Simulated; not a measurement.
# Ni2F12Pt2, PBE +U: a self-consistent calculation at fixed positions

Program: an electronic-structure code (development build), plane waves with its own PAW datasets. The cell matches entry 1536617 of the Crystallography Open Database, at 0.989 times its volume per atom.

## Input

Lengths are in Å, energies in eV and positions fractional. Keys for the starting density, mixing and convergence are left out.

```yaml
crystal:
  lattice:
    - [0.0, 2.83581745, 9.08628453]
    - [4.91177442, 0.0, 0.0]
    - [0.0, -2.83581745, 4.54314227]
  atoms:
    - { symbol: Ni, position: [0.0, 0.5, 0.5] }
    - { symbol: Ni, position: [0.5, 0.0, 0.5] }
    - { symbol: F, position: [0.4345, 0.8075, 0.882] }
    - { symbol: F, position: [0.9345, 0.3075, 0.882] }
    - { symbol: F, position: [0.062, 0.82, 0.627] }
    - { symbol: F, position: [0.562, 0.32, 0.627] }
    - { symbol: F, position: [0.2545, 0.3725, 0.242] }
    - { symbol: F, position: [0.7545, 0.8725, 0.242] }
    - { symbol: F, position: [0.0655, 0.6925, 0.118] }
    - { symbol: F, position: [0.5655, 0.1925, 0.118] }
    - { symbol: F, position: [0.438, 0.68, 0.373] }
    - { symbol: F, position: [0.938, 0.18, 0.373] }
    - { symbol: F, position: [0.2455, 0.1275, 0.758] }
    - { symbol: F, position: [0.7455, 0.6275, 0.758] }
    - { symbol: Pt, position: [0.0, 0.0, 0.0] }
    - { symbol: Pt, position: [0.5, 0.5, 0.0] }
kpoints:
  mp_grid: { grid: [3, 4, 5], shift: [0.0, 0.5, 0.0] }
magnetization:
  spin_polarized: true
scf:
  occupations: { method: fermi_dirac }
hamiltonian:
  pseudopotentials: { kind: paw }
  xc: pbe
  hubbard:
    projectors: all-electron-ortho-atomic
    sites: [{ species: Ni, l: d, u_eff: 2.29 }]
basis:
  ecutwfc: 420
```

## Result

- Free energy: -46414.6437 eV per cell, -2900.9152 eV per atom (its zero depends on the PAW datasets)
- Energy extrapolated to zero smearing: -46414.6437 eV per cell
- Valence electrons: 156
- k-points at the start of the run: 30
- Spin: collinear
- Total spin moment of the cell: about 4.0 μB

Electrons near each atom are the smooth valence density's integral over a sphere (radii in Å: Ni 1.38, F 0.96, Pt 1.40). The spheres may overlap, only waves up to 11 Å⁻¹ are summed, and the values aren't ionic charges. The spin moments are the program's own, from other spheres that don't overlap.

| Atom | Electrons | Spin moment, μB |
|---|---|---|
| Ni 1 | 17.92 | 1.65 |
| Ni 2 | 17.92 | 1.65 |
| F 3 | 6.77 | 0.04 |
| F 4 | 6.77 | 0.04 |
| F 5 | 6.77 | 0.04 |
| F 6 | 6.77 | 0.04 |
| F 7 | 6.77 | 0.04 |
| F 8 | 6.77 | 0.04 |
| F 9 | 6.77 | 0.04 |
| F 10 | 6.77 | 0.04 |
| F 11 | 6.77 | 0.04 |
| F 12 | 6.77 | 0.04 |
| F 13 | 6.77 | 0.04 |
| F 14 | 6.77 | 0.04 |
| Pt 15 | 18.03 | 0.04 |
| Pt 16 | 18.03 | 0.04 |

Long-wave Fourier components of the smooth valence density, as its integral over the cell times exp(-iG·r), in electrons:

| h k l | d, Å | Re | Im |
|---|---|---|---|
| 2 0 1 | 4.543 | -2.72 | 0.00 |
| 0 0 1 | 4.061 | -1.60 | 0.00 |
| 1 1 0 | 4.061 | -1.60 | 0.00 |
| 1 -1 0 | 4.061 | -1.60 | 0.00 |
| 2 0 0 | 3.608 | 62.2 | 0.00 |
| 1 1 1 | 3.608 | 62.2 | 0.00 |
| 1 -1 1 | 3.608 | 62.2 | 0.00 |
| 2 0 2 | 2.659 | 36.1 | 0.00 |
| 3 1 1 | 2.659 | 36.1 | 0.00 |
| 3 -1 1 | 2.659 | 36.1 | 0.00 |
| 1 1 -1 | 2.456 | 14.3 | 0.00 |
| 1 -1 -1 | 2.456 | 14.3 | 0.00 |
| 0 2 0 | 2.456 | 14.3 | 0.00 |
| 4 0 1 | 2.295 | -8.85 | 0.00 |

This state isn't known to be the ground state.
